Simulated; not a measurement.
# LaSi2Ru2, PBE +U with spin-orbit coupling: a self-consistent calculation at fixed positions

Program: an electronic-structure code (development build), plane waves with its own PAW datasets. The cell is a known structure type with other elements put in, at an estimated volume. It was generated, and needn't be a real material.

## Input

Lengths are in Å, energies in eV and positions fractional. Keys for the starting density, mixing and convergence are left out.

```yaml
crystal:
  lattice:
    - [0.0, 4.168612, 0.0]
    - [4.168612, 0.0, 0.0]
    - [2.084306, 2.084306, -4.875027]
  atoms:
    - { symbol: La, position: [0.0, 0.0, 0.0] }
    - { symbol: Si, position: [0.3726, 0.3726, 0.2548] }
    - { symbol: Si, position: [0.6274, 0.6274, 0.7452] }
    - { symbol: Ru, position: [0.75, 0.25, 0.5] }
    - { symbol: Ru, position: [0.25, 0.75, 0.5] }
kpoints:
  mp_grid: { grid: [5, 5, 4], shift: [0.0, 0.0, 0.0] }
magnetization:
  noncollinear: true
  spin_orbit: true
scf:
  occupations: { method: fermi_dirac, width: 0.0136 }
hamiltonian:
  pseudopotentials: { kind: paw_fr }
  xc: pbe
  hubbard:
    projectors: all-electron-ortho-atomic
    sites: [{ species: Ru, l: d, u_eff: 1.44 }]
basis:
  ecutwfc: 420
```

## Result

- Free energy: -19289.0993 eV per cell, -3857.8199 eV per atom (its zero depends on the PAW datasets)
- Energy extrapolated to zero smearing: -19289.0986 eV per cell
- Valence electrons: 51
- k-points at the start of the run: 33
- Spin: spinor wavefunctions, with every site's spin moment under 0.01 μB

Electrons near each atom are the smooth valence density's integral over a sphere (radii in Å: La 1.40, Si 1.40, Ru 1.40). The spheres may overlap, only waves up to 11 Å⁻¹ are summed, and the values aren't ionic charges.

| Atom | Electrons |
|---|---|
| La 1 | 8.29 |
| Si 2 | 3.93 |
| Si 3 | 3.93 |
| Ru 4 | 15.48 |
| Ru 5 | 15.48 |

Eigenvalues of the Hubbard occupation matrices (spin and orbital together):

- Ru 4 4d: 0.65 0.65 0.75 0.75 0.77 0.77 0.79 0.79 0.82 0.82
- Ru 5 4d: 0.65 0.65 0.75 0.75 0.77 0.77 0.79 0.79 0.82 0.82

Long-wave Fourier components of the smooth valence density, as its integral over the cell times exp(-iG·r), in electrons:

| h k l | d, Å | Re | Im |
|---|---|---|---|
| 0 0 1 | 4.875 | -19.2 | 0.00 |
| 0 1 0 | 3.833 | 3.14 | 0.00 |
| 0 1 1 | 3.833 | 3.14 | 0.00 |
| 1 0 0 | 3.833 | 3.14 | 0.00 |
| 1 0 1 | 3.833 | 3.14 | 0.00 |
| 1 1 1 | 2.948 | -13.2 | 0.00 |
| 1 -1 0 | 2.948 | -13.2 | 0.00 |
| 0 1 2 | 2.563 | 3.86 | 0.00 |
| 0 1 -1 | 2.563 | 3.86 | 0.00 |
| 1 0 2 | 2.563 | 3.86 | 0.00 |
| 1 0 -1 | 2.563 | 3.86 | 0.00 |
| 1 1 0 | 2.522 | 18.9 | 0.00 |
| 1 1 2 | 2.522 | 18.9 | 0.00 |
| 1 -1 1 | 2.522 | 18.9 | 0.00 |

This state isn't known to be the ground state.
